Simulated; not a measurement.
# Na6Mo2O6N2, PBE: a self-consistent calculation at fixed positions

Program: an electronic-structure code (development build), plane waves with its own PAW datasets. The cell is strained, with displaced atoms. It was generated, and needn't be a real material.

## Input

Lengths are in Å, energies in eV and positions fractional. Keys for the starting density, mixing and convergence are left out.

```yaml
crystal:
  lattice:
    - [7.297169, 0.043736, -0.010166]
    - [0.037721, 6.262866, -0.050488]
    - [-0.007911, -0.04555, 5.572026]
  atoms:
    - { symbol: Na, position: [0.234136, 0.346898, 0.967746] }
    - { symbol: Na, position: [0.258691, 0.65904, 0.492392] }
    - { symbol: Na, position: [0.749241, 0.336232, 0.999239] }
    - { symbol: Na, position: [0.749827, 0.673256, 0.467683] }
    - { symbol: Mo, position: [0.006901, 0.81034, 0.998956] }
    - { symbol: Mo, position: [0.493157, 0.173875, 0.510104] }
    - { symbol: O, position: [0.206199, 0.699398, 0.899717] }
    - { symbol: O, position: [0.299214, 0.305148, 0.399001] }
    - { symbol: O, position: [0.784414, 0.689954, 0.890476] }
    - { symbol: O, position: [0.704857, 0.303451, 0.392872] }
    - { symbol: Na, position: [0.50083, 0.856304, 0.978229] }
    - { symbol: Na, position: [0.000771, 0.147715, 0.497239] }
    - { symbol: "N", position: [0.514324, 0.161864, 0.834733] }
    - { symbol: "N", position: [0.009653, 0.827949, 0.311651] }
    - { symbol: O, position: [0.005875, 0.11399, 0.890618] }
    - { symbol: O, position: [0.501803, 0.8925, 0.399042] }
kpoints:
  mp_grid: { grid: [3, 3, 3], shift: [0.0, 0.0, 0.0] }
magnetization:
  spin_polarized: false
scf:
  occupations: { method: fermi_dirac }
  lower_state_search: "off"
hamiltonian:
  pseudopotentials: { kind: paw }
  xc: pbe
basis:
  ecutwfc: 420
```

## Result

- Free energy: -23012.1359 eV per cell, -1438.2585 eV per atom (its zero depends on the PAW datasets)
- Energy extrapolated to zero smearing: -23012.1359 eV per cell
- Valence electrons: 128
- k-points at the start of the run: 14
- Spin: not polarised

Electrons near each atom are the smooth valence density's integral over a sphere (radii in Å: Na 1.40, Mo 1.40, O 0.95, N 1.02). The spheres may overlap, only waves up to 11 Å⁻¹ are summed, and the values aren't ionic charges.

| Atom | Electrons |
|---|---|
| Na 1 | 8.41 |
| Na 2 | 8.43 |
| Na 3 | 8.49 |
| Na 4 | 8.41 |
| Mo 5 | 14.12 |
| Mo 6 | 14.02 |
| O 7 | 5.86 |
| O 8 | 5.79 |
| O 9 | 5.66 |
| O 10 | 5.68 |
| Na 11 | 8.51 |
| Na 12 | 8.44 |
| N 13 | 4.91 |
| N 14 | 5.00 |
| O 15 | 5.62 |
| O 16 | 5.69 |

Long-wave Fourier components of the smooth valence density, as its integral over the cell times exp(-iG·r), in electrons:

| h k l | d, Å | Re | Im |
|---|---|---|---|
| 1 0 0 | 7.297 | -0.27 | -0.74 |
| 0 1 0 | 6.262 | 8.65 | 0.60 |
| 0 0 1 | 5.572 | 0.40 | 1.40 |
| 1 1 0 | 4.780 | -1.06 | 12.5 |
| 1 -1 0 | 4.724 | -1.88 | -11.9 |
| 1 0 -1 | 4.434 | 13.3 | -0.23 |
| 1 0 1 | 4.423 | 17.5 | 1.17 |
| 0 1 -1 | 4.196 | -2.51 | 10.4 |
| 0 1 1 | 4.129 | 0.06 | 12.3 |
| 1 1 -1 | 3.654 | 2.64 | 1.38 |
| 2 0 0 | 3.648 | 4.32 | -2.89 |
| 1 -1 1 | 3.622 | -2.83 | -1.20 |
| 1 1 1 | 3.603 | 2.35 | -1.68 |
| 1 -1 -1 | 3.585 | 1.67 | -0.47 |

This state isn't known to be the ground state.
